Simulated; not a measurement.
# WSr2O6Co, PBE +U: a self-consistent calculation at fixed positions

Program: an electronic-structure code (development build), plane waves with its own PAW datasets. The cell is a slab in vacuum. It was generated, and needn't be a real material.

## Input

Lengths are in Å, energies in eV and positions fractional. Keys for the starting density, mixing and convergence are left out.

```yaml
crystal:
  lattice:
    - [12.946739, 0.0, 0.0]
    - [-1.264879, -5.52602, 0.0]
    - [0.0, 0.0, 13.360261]
  atoms:
    - { symbol: W, position: [0.225731, 0.79849, 0.08919] }
    - { symbol: Sr, position: [0.387539, 0.379087, 0.045111] }
    - { symbol: Sr, position: [0.081612, 0.228718, 0.116311] }
    - { symbol: O, position: [0.889131, 0.383939, 0.048433] }
    - { symbol: O, position: [0.573265, 0.740305, 0.121135] }
    - { symbol: O, position: [0.57874, 0.235438, 0.130607] }
    - { symbol: O, position: [0.892484, 0.900471, 0.045595] }
    - { symbol: O, position: [0.394787, 0.880977, 0.050542] }
    - { symbol: O, position: [0.072931, 0.743923, 0.121581] }
    - { symbol: Co, position: [0.550917, 0.962582, 0.021699] }
  symmetry: { detect: false, time_reversal: true }
kpoints:
  mp_grid: { grid: [2, 3, 1], shift: [0.5, 0.5, 0.0] }
magnetization:
  spin_polarized: true
scf:
  occupations: { method: fermi_dirac }
  lower_state_search: "off"
hamiltonian:
  pseudopotentials: { kind: paw }
  xc: pbe
  hubbard:
    projectors: all-electron-ortho-atomic
    sites: [{ species: Co, l: d, u_eff: 5.88 }]
basis:
  ecutwfc: 420
```

## Result

- Free energy: -25984.0008 eV per cell, -2598.4001 eV per atom (its zero depends on the PAW datasets)
- Energy extrapolated to zero smearing: -25983.8721 eV per cell
- Valence electrons: 87
- k-points at the start of the run: 3
- Spin: collinear
- Total spin moment of the cell: about 0.1 μB

Electrons near each atom are the smooth valence density's integral over a sphere (radii in Å: W 1.40, Sr 1.40, O 0.95, Co 1.39). The spheres may overlap, only waves up to 11 Å⁻¹ are summed, and the values aren't ionic charges. The spin moments are the program's own, from other spheres that don't overlap.

| Atom | Electrons | Spin moment, μB |
|---|---|---|
| W 1 | 12.15 | 0.70 |
| Sr 2 | 7.92 | 0.02 |
| Sr 3 | 7.92 | 0.02 |
| O 4 | 5.14 | -1.51 |
| O 5 | 5.36 | -0.54 |
| O 6 | 5.28 | -0.82 |
| O 7 | 5.15 | -1.49 |
| O 8 | 5.54 | -0.04 |
| O 9 | 5.50 | -0.10 |
| Co 10 | 16.28 | 2.36 |

Eigenvalues of the Hubbard occupation matrices (spin up; spin down):

- Co 10 3d: 0.97 0.99 0.99 0.99 1.00; 0.05 0.10 0.17 0.99 0.99

Long-wave Fourier components of the smooth valence density, as its integral over the cell times exp(-iG·r), in electrons:

| h k l | d, Å | Re | Im |
|---|---|---|---|
| 0 0 1 | 13.360 | 73.6 | -36.5 |
| 1 0 0 | 12.620 | -13.4 | -11.5 |
| 1 0 1 | 9.174 | -20.7 | -7.90 |
| 1 0 -1 | 9.174 | -6.12 | -9.44 |
| 0 0 2 | 6.680 | 42.3 | -54.7 |
| 2 0 0 | 6.310 | 19.9 | -8.98 |
| 1 0 2 | 5.904 | -24.1 | -0.34 |
| 1 0 -2 | 5.904 | -2.43 | -3.92 |
| 2 0 1 | 5.706 | 7.04 | -10.4 |
| 2 0 -1 | 5.706 | 27.3 | 3.32 |
| 1 -1 0 | 5.536 | -19.8 | 4.50 |
| 0 1 0 | 5.526 | 18.1 | 11.2 |
| 1 -1 1 | 5.114 | -19.0 | 11.2 |
| 1 -1 -1 | 5.114 | -16.9 | -0.84 |

This state isn't known to be the ground state.
